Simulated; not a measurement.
# IrLiGa2Be, a composed functional: a self-consistent calculation at fixed positions

Program: an electronic-structure code (development build), plane waves with its own PAW datasets. The cell is a crystal's, with a point defect. It was generated, and needn't be a real material.

## Input

Lengths are in Å, energies in eV and positions fractional. Keys for the starting density, mixing and convergence are left out.

```yaml
crystal:
  lattice:
    - [-0.002632, 3.11944, 3.120658]
    - [3.11153, 0.002768, 3.115259]
    - [3.112959, 3.115469, 0.00134]
  atoms:
    - { symbol: Ir, position: [0.001444, 0.001699, 0.000965] }
    - { symbol: Li, position: [0.516301, 0.503557, 0.495522] }
    - { symbol: Ga, position: [0.252764, 0.269223, 0.23054] }
    - { symbol: Ga, position: [0.740667, 0.75137, 0.761192] }
    - { symbol: Be, position: [0.117006, 0.856669, 0.633739] }
kpoints:
  mp_grid: { grid: [5, 5, 5], shift: [0.5, 0.5, 0.5] }
magnetization:
  spin_polarized: false
scf:
  occupations: { method: cold, width: 0.0131 }
  lower_state_search: "off"
hamiltonian:
  pseudopotentials: { kind: paw }
  xc:
    exchange: { pbe: { weight: 1.0, kappa: 0.634, mu: 0.1048 } }
    correlation: pbesol
basis:
  ecutwfc: 420
```

## Result

- Free energy: -19521.1703 eV per cell, -3904.2341 eV per atom (its zero depends on the PAW datasets)
- Energy extrapolated to zero smearing: -19521.1702 eV per cell
- Valence electrons: 48
- k-points at the start of the run: 63
- Spin: not polarised

Electrons near each atom are the smooth valence density's integral over a sphere (radii in Å: Ir 1.40, Li 1.40, Ga 1.40, Be 1.31). The spheres may overlap, only waves up to 11 Å⁻¹ are summed, and the values aren't ionic charges.

| Atom | Electrons |
|---|---|
| Ir 1 | 16.22 |
| Li 2 | 3.16 |
| Ga 3 | 12.42 |
| Ga 4 | 12.56 |
| Be 5 | 4.83 |

Long-wave Fourier components of the smooth valence density, as its integral over the cell times exp(-iG·r), in electrons:

| h k l | d, Å | Re | Im |
|---|---|---|---|
| 1 0 0 | 3.602 | 9.66 | -0.56 |
| 1 1 1 | 3.598 | 8.78 | 0.55 |
| 0 0 1 | 3.596 | 10.8 | 0.69 |
| 0 1 0 | 3.594 | 9.15 | 0.76 |
| 1 1 0 | 3.117 | -5.44 | 0.52 |
| 1 0 1 | 3.116 | -6.28 | -0.32 |
| 0 1 1 | 3.114 | -7.03 | 0.58 |
| 2 1 1 | 2.206 | 23.0 | -0.28 |
| 1 0 -1 | 2.204 | 22.7 | -0.50 |
| 1 -1 0 | 2.203 | 23.0 | 0.78 |
| 1 1 2 | 2.202 | 23.0 | -0.37 |
| 1 2 1 | 2.201 | 22.7 | -1.57 |
| 0 1 -1 | 2.201 | 22.8 | -1.68 |
| 2 1 0 | 1.881 | 5.28 | 0.21 |

This state isn't known to be the ground state.
